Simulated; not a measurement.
# F2H2Ca, HSE06: a self-consistent calculation at fixed positions

Program: an electronic-structure code (development build), plane waves with its own PAW datasets. The cell is a known structure type with other elements put in, then strained and with its atoms displaced. It was generated, and needn't be a real material.

## Input

Lengths are in Å, energies in eV and positions fractional. Keys for the starting density, mixing and convergence are left out.

```yaml
crystal:
  lattice:
    - [3.854714, 0.011938, -0.027694]
    - [-1.917019, 3.247321, 0.017554]
    - [-0.037895, 0.005858, 5.266462]
  atoms:
    - { symbol: F, position: [0.325544, 0.64024, 0.755299] }
    - { symbol: F, position: [0.67714, 0.318688, 0.225278] }
    - { symbol: H, position: [0.339419, 0.676155, 0.561737] }
    - { symbol: H, position: [0.654015, 0.324896, 0.422025] }
    - { symbol: Ca, position: [0.018083, 0.004819, 0.978689] }
kpoints:
  mp_grid: { grid: [4, 4, 2], shift: [0, 0, 0] }
magnetization:
  spin_polarized: false
scf:
  occupations: { method: cold, width: 0.1157 }
hamiltonian:
  pseudopotentials: { kind: paw }
  xc: hse06
basis:
  ecutwfc: 420
```

## Result

The hybrid ran on the mesh above. Its free energy and density were then corrected to a 5×6×4 mesh, by adding the change that a PBE run showed between the two meshes.

- Free energy: -3465.0341 eV per cell, -693.0068 eV per atom (its zero depends on the PAW datasets)
- Valence electrons: 26
- k-points at the start of the run: 20
- Spin: not polarised

Electrons near each atom are the smooth valence density's integral over a sphere (radii in Å: F 0.96, H 0.66, Ca 1.40). The spheres may overlap, only waves up to 11 Å⁻¹ are summed, and the values aren't ionic charges.

| Atom | Electrons |
|---|---|
| F 1 | 6.84 |
| F 2 | 6.82 |
| H 3 | 0.85 |
| H 4 | 0.82 |
| Ca 5 | 8.30 |

Long-wave Fourier components of the smooth valence density, as its integral over the cell times exp(-iG·r), in electrons:

| h k l | d, Å | Re | Im |
|---|---|---|---|
| 0 0 1 | 5.266 | 7.29 | 1.05 |
| 1 0 0 | 3.325 | 0.17 | -0.60 |
| 1 -1 0 | 3.307 | -0.46 | 0.22 |
| 0 1 0 | 3.253 | -0.53 | -1.01 |
| 1 0 -1 | 2.826 | -4.45 | -0.63 |
| 1 -1 -1 | 2.818 | 14.2 | -2.79 |
| 1 0 1 | 2.797 | 14.9 | 0.61 |
| 1 -1 1 | 2.784 | -4.03 | 1.01 |
| 0 1 1 | 2.771 | -3.87 | -1.22 |
| 0 1 -1 | 2.765 | 14.0 | -0.30 |
| 0 0 2 | 2.633 | -4.50 | 0.17 |
| 1 0 -2 | 2.076 | 5.93 | -1.71 |
| 1 -1 -2 | 2.074 | 8.48 | -2.74 |
| 1 0 2 | 2.053 | 8.20 | 1.11 |

This state isn't known to be the ground state.
